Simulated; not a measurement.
# TlO, a composed functional: a self-consistent calculation at fixed positions

Program: an electronic-structure code (development build), plane waves with its own PAW datasets. The cell is a known structure type with other elements put in, then strained and with its atoms displaced. It was generated, and needn't be a real material.

## Input

Lengths are in Å, energies in eV and positions fractional. Keys for the starting density, mixing and convergence are left out.

```yaml
crystal:
  lattice:
    - [0.015808, 2.436961, 2.458865]
    - [2.537743, -0.013474, 2.488146]
    - [2.572199, 2.500698, -0.047929]
  atoms:
    - { symbol: Tl, position: [0.504919, 0.506263, 0.481221] }
    - { symbol: O, position: [0.993889, 0.995192, 0.051748] }
kpoints:
  mp_grid: { grid: [6, 6, 6], shift: [0.0, 0.5, 0.5] }
magnetization:
  spin_polarized: false
scf:
  occupations: { method: fermi_dirac }
  lower_state_search: "off"
hamiltonian:
  pseudopotentials: { kind: paw }
  xc: { exchange: r2scan, correlation: pbe }
basis:
  ecutwfc: 500
```

## Result

- Free energy: -12023.8480 eV per cell, -6011.9240 eV per atom (its zero depends on the PAW datasets)
- Energy extrapolated to zero smearing: -12023.8338 eV per cell
- Valence electrons: 19
- k-points at the start of the run: 108
- Spin: not polarised

Electrons near each atom are the smooth valence density's integral over a sphere (radii in Å: Tl 1.40, O 0.95). The spheres may overlap, only waves up to 11 Å⁻¹ are summed, and the values aren't ionic charges.

| Atom | Electrons |
|---|---|
| Tl 1 | 11.19 |
| O 2 | 5.56 |

Long-wave Fourier components of the smooth valence density, as its integral over the cell times exp(-iG·r), in electrons:

| h k l | d, Å | Re | Im |
|---|---|---|---|
| 0 0 1 | 2.950 | -2.55 | -2.18 |
| 0 1 0 | 2.897 | -2.28 | 0.39 |
| 1 1 1 | 2.875 | -2.40 | -1.40 |
| 1 0 0 | 2.851 | -2.23 | 0.36 |
| 0 1 1 | 2.547 | 9.51 | -0.72 |
| 1 1 0 | 2.497 | 9.46 | -0.12 |
| 1 0 1 | 2.474 | 9.21 | -0.63 |
| 1 1 2 | 1.792 | 5.16 | -0.85 |
| 1 0 -1 | 1.789 | 5.39 | 0.42 |
| 0 1 -1 | 1.785 | 5.38 | 0.38 |
| 1 2 1 | 1.777 | 5.44 | -0.52 |
| 1 -1 0 | 1.757 | 5.39 | 0.04 |
| 2 1 1 | 1.731 | 5.17 | -0.46 |
| 0 1 2 | 1.545 | -0.62 | -1.50 |

This state isn't known to be the ground state.
